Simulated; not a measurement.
# H2O4In2, r2SCAN: a self-consistent calculation at fixed positions

Program: an electronic-structure code (development build), plane waves with its own PAW datasets. The cell is strained, with displaced atoms. It was generated, and needn't be a real material.

## Input

Lengths are in Å, energies in eV and positions fractional. Keys for the starting density, mixing and convergence are left out.

```yaml
crystal:
  lattice:
    - [5.214294, -0.007944, -0.074052]
    - [-0.006887, 4.661175, 0.134595]
    - [-0.046036, 0.096519, 3.162676]
  atoms:
    - { symbol: H, position: [0.515559, 0.213599, 0.001424] }
    - { symbol: H, position: [0.022084, 0.791683, 0.489657] }
    - { symbol: O, position: [0.64183, 0.018855, 0.992065] }
    - { symbol: O, position: [0.137272, 0.982595, 0.494248] }
    - { symbol: O, position: [0.379108, 0.456491, 0.983632] }
    - { symbol: O, position: [0.865301, 0.52524, 0.517737] }
    - { symbol: In, position: [0.006953, 0.258237, 0.010755] }
    - { symbol: In, position: [0.512913, 0.740055, 0.522055] }
kpoints:
  mp_grid: { grid: [4, 4, 6], shift: [0.5, 0.0, 0.5] }
magnetization:
  spin_polarized: false
scf:
  occupations: { method: gaussian, width: 0.0238 }
  lower_state_search: "off"
hamiltonian:
  pseudopotentials: { kind: paw }
  xc: r2scan
basis:
  ecutwfc: 500
```

## Result

- Free energy: -13531.5760 eV per cell, -1691.4470 eV per atom (its zero depends on the PAW datasets)
- Energy extrapolated to zero smearing: -13531.5760 eV per cell
- Valence electrons: 52
- k-points at the start of the run: 48
- Spin: not polarised

Electrons near each atom are the smooth valence density's integral over a sphere (radii in Å: H 0.66, O 0.95, In 1.40). The spheres may overlap, only waves up to 11 Å⁻¹ are summed, and the values aren't ionic charges.

| Atom | Electrons |
|---|---|
| H 1 | 0.84 |
| H 2 | 0.87 |
| O 3 | 5.85 |
| O 4 | 5.88 |
| O 5 | 5.79 |
| O 6 | 5.78 |
| In 7 | 11.73 |
| In 8 | 11.69 |

Long-wave Fourier components of the smooth valence density, as the integral over the cell of the density times exp(-iG·r), in electrons:

| h k l | d, Å | Re | Im |
|---|---|---|---|
| 1 0 0 | 5.213 | -0.21 | 0.81 |
| 0 1 0 | 4.655 | -0.68 | -0.68 |
| 1 -1 0 | 3.475 | 1.96 | 13.1 |
| 1 1 0 | 3.469 | -1.11 | -13.7 |
| 0 0 1 | 3.158 | 0.06 | 1.58 |
| 1 0 -1 | 2.736 | 1.98 | 1.35 |
| 0 1 1 | 2.688 | -1.13 | -18.1 |
| 1 0 1 | 2.667 | 1.06 | -1.96 |
| 2 0 0 | 2.606 | 12.3 | -1.74 |
| 0 1 -1 | 2.544 | 1.37 | -15.5 |
| 1 -1 -1 | 2.414 | -0.06 | 10.9 |
| 1 1 1 | 2.365 | -0.49 | 11.0 |
| 0 2 0 | 2.327 | 1.47 | 0.61 |
| 1 1 -1 | 2.307 | -0.72 | 11.3 |

This state isn't known to be the ground state.
